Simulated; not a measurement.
# Rh2P, HSE06: a self-consistent calculation at fixed positions

Program: an electronic-structure code (development build), plane waves with its own PAW datasets. The cell is strained, with displaced atoms. It was generated, and needn't be a real material.

## Input

Lengths are in Å, energies in eV and positions fractional. Keys for the starting density, mixing and convergence are left out.

```yaml
crystal:
  lattice:
    - [-0.010442, 2.635987, 2.670742]
    - [2.663969, -0.016057, 2.676358]
    - [2.670769, 2.648403, -0.022858]
  atoms:
    - { symbol: Rh, position: [0.232382, 0.236868, 0.264228], spin: 1.0 }
    - { symbol: Rh, position: [0.708988, 0.773886, 0.744281], spin: 1.0 }
    - { symbol: P, position: [0.967858, 0.994383, 0.991209] }
kpoints:
  mp_grid: { grid: [4, 4, 4], shift: [0, 0, 0] }
magnetization:
  spin_polarized: true
scf:
  occupations: { method: methfessel_paxton, width: 0.0426 }
hamiltonian:
  pseudopotentials: { kind: paw }
  xc: hse06
basis:
  ecutwfc: 420
```

## Result

The hybrid ran on the mesh above. Its free energy and density were then corrected to a 6×6×6 mesh, by adding the change that a PBE run showed between the two meshes.

- Free energy: -13568.1191 eV per cell, -4522.7064 eV per atom (its zero depends on the PAW datasets)
- Valence electrons: 39
- k-points at the start of the run: 36
- Spin: collinear, with every site's spin moment under 0.01 μB

Electrons near each atom are the smooth valence density's integral over a sphere (radii in Å: Rh 1.40, P 1.39). The spheres may overlap, only waves up to 11 Å⁻¹ are summed, and the values aren't ionic charges.

| Atom | Electrons |
|---|---|
| Rh 1 | 16.99 |
| Rh 2 | 16.99 |
| P 3 | 5.99 |

Long-wave Fourier components of the smooth valence density, as the integral over the cell of the density times exp(-iG·r), in electrons:

| h k l | d, Å | Re | Im |
|---|---|---|---|
| 0 0 1 | 3.098 | 0.46 | 0.14 |
| 0 1 0 | 3.088 | 4.40 | -0.02 |
| 1 0 0 | 3.079 | 0.19 | 0.07 |
| 1 1 1 | 3.063 | 2.15 | 0.57 |
| 1 1 0 | 2.685 | -17.9 | -2.57 |
| 0 1 1 | 2.672 | -17.9 | 1.31 |
| 1 0 1 | 2.650 | -17.5 | -2.63 |
| 1 0 -1 | 1.900 | 12.1 | 2.59 |
| 0 1 -1 | 1.896 | 12.2 | -0.09 |
| 1 2 1 | 1.888 | 12.2 | 1.14 |
| 1 -1 0 | 1.883 | 11.7 | 2.59 |
| 1 1 2 | 1.881 | 12.1 | 1.22 |
| 2 1 1 | 1.876 | 11.5 | 3.69 |
| 1 1 -1 | 1.624 | 0.73 | 0.14 |

This state isn't known to be the ground state.
